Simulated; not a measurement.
# CrCaF6, r2SCAN +U: a self-consistent calculation at fixed positions

Program: an electronic-structure code (development build), plane waves with its own PAW datasets. The cell matches entry 1525280 of the Crystallography Open Database, at 0.975 times its volume per atom.

## Input

Lengths are in Å, energies in eV and positions fractional. Keys for the starting density, mixing and convergence are left out.

```yaml
crystal:
  lattice:
    - [2.6456761, 1.5274813, 4.67819595]
    - [-2.6456761, 1.5274813, 4.67819595]
    - [0.0, -3.05496259, 4.67819595]
  atoms:
    - { symbol: Cr, position: [0.0, 0.0, 0.0], spin: -0.54 }
    - { symbol: Ca, position: [0.5, 0.5, 0.5] }
    - { symbol: F, position: [0.22, 0.63, 0.925] }
    - { symbol: F, position: [0.925, 0.22, 0.63] }
    - { symbol: F, position: [0.63, 0.925, 0.22] }
    - { symbol: F, position: [0.78, 0.37, 0.075] }
    - { symbol: F, position: [0.075, 0.78, 0.37] }
    - { symbol: F, position: [0.37, 0.075, 0.78] }
kpoints:
  mp_grid: { grid: [4, 4, 4], shift: [0.5, 0.5, 0.5] }
magnetization:
  spin_polarized: true
scf:
  occupations: { method: fermi_dirac }
  lower_state_search: "off"
hamiltonian:
  pseudopotentials: { kind: paw }
  xc: r2scan
  hubbard: { projectors: atomic, sites: [{ species: Cr, l: d, u_eff: 5.37 }] }
basis:
  ecutwfc: 500
```

## Result

- Free energy: -10066.9886 eV per cell, -1258.3736 eV per atom (its zero depends on the PAW datasets)
- Valence electrons: 66
- Spin: collinear
- Total spin moment of the cell: about -2.0 μB

Electrons near each atom are the smooth valence density's integral over a sphere (radii in Å: Cr 1.40, Ca 1.40, F 0.96). The spheres may overlap, only waves up to 11 Å⁻¹ are summed, and the values aren't ionic charges. The spin moments are the program's own, from other spheres that don't overlap.

| Atom | Electrons | Spin moment, μB |
|---|---|---|
| Cr 1 | 14.35 | -1.87 |
| Ca 2 | 8.49 | 0.00 |
| F 3 | 6.73 | 0.04 |
| F 4 | 6.73 | 0.04 |
| F 5 | 6.73 | 0.04 |
| F 6 | 6.73 | 0.04 |
| F 7 | 6.73 | 0.04 |
| F 8 | 6.73 | 0.04 |

Eigenvalues of the Hubbard occupation matrices (spin up; spin down):

- Cr 1 3d: 0.17 0.17 0.21 0.42 0.42; 0.42 0.52 0.52 0.97 0.97

Long-wave Fourier components of the smooth valence density, as its integral over the cell times exp(-iG·r), in electrons:

| h k l | d, Å | Re | Im |
|---|---|---|---|
| 1 1 1 | 4.678 | 9.83 | 0.00 |
| 0 0 1 | 4.356 | 8.69 | 0.00 |
| 0 1 0 | 4.356 | 8.69 | 0.00 |
| 1 0 0 | 4.356 | 8.69 | 0.00 |
| 1 1 0 | 3.837 | 20.0 | 0.00 |
| 0 1 1 | 3.837 | 20.0 | 0.00 |
| 1 0 1 | 3.837 | 20.0 | 0.00 |
| 1 1 2 | 2.786 | 12.4 | 0.00 |
| 1 2 1 | 2.786 | 12.4 | 0.00 |
| 2 1 1 | 2.786 | 12.4 | 0.00 |
| 0 1 -1 | 2.646 | -0.96 | 0.00 |
| 1 0 -1 | 2.646 | -0.96 | 0.00 |
| 1 -1 0 | 2.646 | -0.96 | 0.00 |
| 2 2 1 | 2.394 | 0.19 | 0.00 |

This state isn't known to be the ground state.
